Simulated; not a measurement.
# NiF6Pt, r2SCAN +U: a self-consistent calculation at fixed positions

Program: an electronic-structure code (development build), plane waves with its own PAW datasets. The cell matches entry 1536617 of the Crystallography Open Database, at 0.976 times its volume per atom.

## Input

Lengths are in Å, energies in eV and positions fractional. Keys for the starting density, mixing and convergence are left out.

```yaml
crystal:
  lattice:
    - [2.44503408, 1.41164266, 4.52306507]
    - [-2.44503408, 1.41164266, 4.52306507]
    - [0.0, -2.82328531, 4.52306507]
  atoms:
    - { symbol: Ni, position: [0.5, 0.5, 0.5] }
    - { symbol: F, position: [0.242, 0.627, 0.882] }
    - { symbol: F, position: [0.882, 0.242, 0.627] }
    - { symbol: F, position: [0.627, 0.882, 0.242] }
    - { symbol: F, position: [0.758, 0.373, 0.118] }
    - { symbol: F, position: [0.118, 0.758, 0.373] }
    - { symbol: F, position: [0.373, 0.118, 0.758] }
    - { symbol: Pt, position: [0.0, 0.0, 0.0] }
kpoints:
  mp_grid: { grid: [5, 5, 5], shift: [0.0, 0.0, 0.0] }
magnetization:
  spin_polarized: true
scf:
  occupations: { method: gaussian, width: 0.0229 }
hamiltonian:
  pseudopotentials: { kind: paw }
  xc: r2scan
  hubbard: { projectors: atomic, sites: [{ species: Ni, l: d, u_eff: 5.83 }] }
basis:
  ecutwfc: 500
```

## Result

- Free energy: -23236.5642 eV per cell, -2904.5705 eV per atom (its zero depends on the PAW datasets)
- Energy extrapolated to zero smearing: -23236.5642 eV per cell
- Valence electrons: 78
- k-points at the start of the run: 23
- Spin: collinear
- Total spin moment of the cell: about 2.0 μB

Electrons near each atom are the smooth valence density's integral over a sphere (radii in Å: Ni 1.38, F 0.96, Pt 1.40). The spheres may overlap, only waves up to 11 Å⁻¹ are summed, and the values aren't ionic charges. The spin moments are the program's own, from other spheres that don't overlap.

| Atom | Electrons | Spin moment, μB |
|---|---|---|
| Ni 1 | 17.91 | 1.76 |
| F 2 | 6.81 | 0.02 |
| F 3 | 6.81 | 0.02 |
| F 4 | 6.81 | 0.02 |
| F 5 | 6.81 | 0.02 |
| F 6 | 6.81 | 0.02 |
| F 7 | 6.81 | 0.02 |
| Pt 8 | 18.06 | 0.03 |

Eigenvalues of the Hubbard occupation matrices (spin up; spin down):

- Ni 1 3d: 0.99 0.99 1.00 1.00 1.00; 0.13 0.13 1.00 1.00 1.00

Long-wave Fourier components of the smooth valence density, as its integral over the cell times exp(-iG·r), in electrons:

| h k l | d, Å | Re | Im |
|---|---|---|---|
| 1 1 1 | 4.523 | -1.35 | 0.00 |
| 0 0 1 | 4.043 | -0.80 | 0.00 |
| 0 1 0 | 4.043 | -0.80 | 0.00 |
| 1 0 0 | 4.043 | -0.80 | 0.00 |
| 0 1 1 | 3.592 | 31.0 | 0.00 |
| 1 0 1 | 3.592 | 31.0 | 0.00 |
| 1 1 0 | 3.592 | 31.0 | 0.00 |
| 1 1 2 | 2.648 | 18.0 | 0.00 |
| 1 2 1 | 2.648 | 18.0 | 0.00 |
| 2 1 1 | 2.648 | 18.0 | 0.00 |
| 0 1 -1 | 2.445 | 7.04 | 0.00 |
| 1 0 -1 | 2.445 | 7.04 | 0.00 |
| 1 -1 0 | 2.445 | 7.04 | 0.00 |
| 1 2 2 | 2.285 | -4.43 | 0.00 |

This state isn't known to be the ground state.
